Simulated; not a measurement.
# HgSnCd2S4, r2SCAN: a self-consistent calculation at fixed positions

Program: an electronic-structure code (development build), plane waves with its own PAW datasets. The cell is a known structure type with other elements put in, at an estimated volume. It was generated, and needn't be a real material.

## Input

Lengths are in Å, energies in eV and positions fractional. Keys for the starting density, mixing and convergence are left out.

```yaml
crystal:
  lattice:
    - [0.0, 5.808199, 0.0]
    - [5.808199, 0.0, 0.0]
    - [2.904099, 2.904099, -5.652267]
  atoms:
    - { symbol: Hg, position: [0.0, 0.0, 0.0] }
    - { symbol: Sn, position: [0.5, 0.5, 0.0] }
    - { symbol: Cd, position: [0.25, 0.75, 0.5] }
    - { symbol: Cd, position: [0.75, 0.25, 0.5] }
    - { symbol: S, position: [0.60342, 0.60342, 0.27356] }
    - { symbol: S, position: [0.39658, 0.87698, 0.72644] }
    - { symbol: S, position: [0.12302, 0.12302, 0.27356] }
    - { symbol: S, position: [0.87698, 0.39658, 0.72644] }
kpoints:
  mp_grid: { grid: [4, 4, 3], shift: [0.0, 0.0, 0.5] }
magnetization:
  spin_polarized: false
scf:
  occupations: { method: fermi_dirac, width: 0.0187 }
  lower_state_search: "off"
hamiltonian:
  pseudopotentials: { kind: paw }
  xc: r2scan
basis:
  ecutwfc: 500
```

## Result

- Free energy: -40028.2594 eV per cell, -5003.5324 eV per atom (its zero depends on the PAW datasets)
- Energy extrapolated to zero smearing: -40028.2587 eV per cell
- Valence electrons: 98
- k-points at the start of the run: 17
- Spin: not polarised

Electrons near each atom are the smooth valence density's integral over a sphere (radii in Å: Hg 1.40, Sn 1.40, Cd 1.40, S 1.32). The spheres may overlap, only waves up to 11 Å⁻¹ are summed, and the values aren't ionic charges.

| Atom | Electrons |
|---|---|
| Hg 1 | 18.54 |
| Sn 2 | 12.33 |
| Cd 3 | 18.96 |
| Cd 4 | 18.96 |
| S 5 | 5.48 |
| S 6 | 5.48 |
| S 7 | 5.48 |
| S 8 | 5.48 |

Long-wave Fourier components of the smooth valence density, as its integral over the cell times exp(-iG·r), in electrons:

| h k l | d, Å | Re | Im |
|---|---|---|---|
| 0 0 1 | 5.652 | -9.12 | 0.00 |
| 0 1 0 | 5.166 | 4.83 | 0.00 |
| 0 1 1 | 5.166 | 4.83 | 0.00 |
| 1 0 0 | 5.166 | 4.83 | 0.00 |
| 1 0 1 | 5.166 | 4.83 | 0.00 |
| 1 1 1 | 4.107 | -6.19 | 0.00 |
| 1 -1 0 | 4.107 | -6.19 | 0.00 |
| 1 1 0 | 3.322 | 50.9 | -12.3 |
| 1 1 2 | 3.322 | 50.9 | 12.3 |
| 1 -1 1 | 3.322 | 50.9 | -12.3 |
| 1 -1 -1 | 3.322 | 50.9 | 12.3 |
| 0 1 2 | 3.161 | 5.15 | 0.00 |
| 1 0 2 | 3.161 | 5.15 | 0.00 |
| 0 1 -1 | 3.161 | 5.15 | 0.00 |

This state isn't known to be the ground state.
